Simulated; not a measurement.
# Sn2Ir2, a composed functional: a self-consistent calculation at fixed positions

Program: an electronic-structure code (development build), plane waves with its own PAW datasets. The cell is strained, with displaced atoms. It was generated, and needn't be a real material.

## Input

Lengths are in Å, energies in eV and positions fractional. Keys for the starting density, mixing and convergence are left out.

```yaml
crystal:
  lattice:
    - [1.974029, 3.406448, 0.042833]
    - [-1.938249, 3.38579, -0.018545]
    - [0.085684, 0.019575, 5.830282]
  atoms:
    - { symbol: Sn, position: [0.262971, 0.316168, 0.230929] }
    - { symbol: Sn, position: [0.64324, 0.667726, 0.777572] }
    - { symbol: Ir, position: [0.041478, 0.046968, 0.997259] }
    - { symbol: Ir, position: [0.01195, 0.965451, 0.520559] }
kpoints:
  mp_grid: { grid: [5, 5, 3], shift: [0.0, 0.5, 0.0] }
magnetization:
  spin_polarized: false
scf:
  occupations: { method: fermi_dirac }
  lower_state_search: "off"
hamiltonian:
  pseudopotentials: { kind: paw }
  xc: { exchange: r2scan, correlation: pbe }
basis:
  ecutwfc: 500
```

## Result

- Free energy: -35968.3037 eV per cell, -8992.0759 eV per atom (its zero depends on the PAW datasets)
- Energy extrapolated to zero smearing: -35968.2818 eV per cell
- Valence electrons: 62
- k-points at the start of the run: 38
- Spin: not polarised

Electrons near each atom are the smooth valence density's integral over a sphere (radii in Å: Sn 1.40, Ir 1.40). The spheres may overlap, only waves up to 11 Å⁻¹ are summed, and the values aren't ionic charges.

| Atom | Electrons |
|---|---|
| Sn 1 | 12.75 |
| Sn 2 | 12.61 |
| Ir 3 | 16.61 |
| Ir 4 | 16.04 |

Long-wave Fourier components of the smooth valence density, as its integral over the cell times exp(-iG·r), in electrons:

| h k l | d, Å | Re | Im |
|---|---|---|---|
| 0 0 1 | 5.828 | 3.53 | 2.07 |
| 1 0 0 | 3.404 | 15.7 | -5.73 |
| 1 1 0 | 3.396 | 9.29 | -8.49 |
| 0 1 0 | 3.374 | 13.5 | -1.27 |
| 1 0 1 | 2.978 | -15.2 | -4.61 |
| 0 1 -1 | 2.949 | 13.2 | -5.45 |
| 1 1 1 | 2.943 | 8.28 | -2.10 |
| 1 1 -1 | 2.926 | -13.6 | -12.9 |
| 0 0 2 | 2.914 | 4.05 | -1.37 |
| 1 0 -1 | 2.902 | 12.6 | 1.10 |
| 0 1 1 | 2.892 | -15.2 | -3.93 |
| 1 0 2 | 2.247 | 14.3 | -3.68 |
| 0 1 -2 | 2.231 | 20.9 | 1.81 |
| 1 1 2 | 2.219 | 22.4 | -1.30 |

This state isn't known to be the ground state.
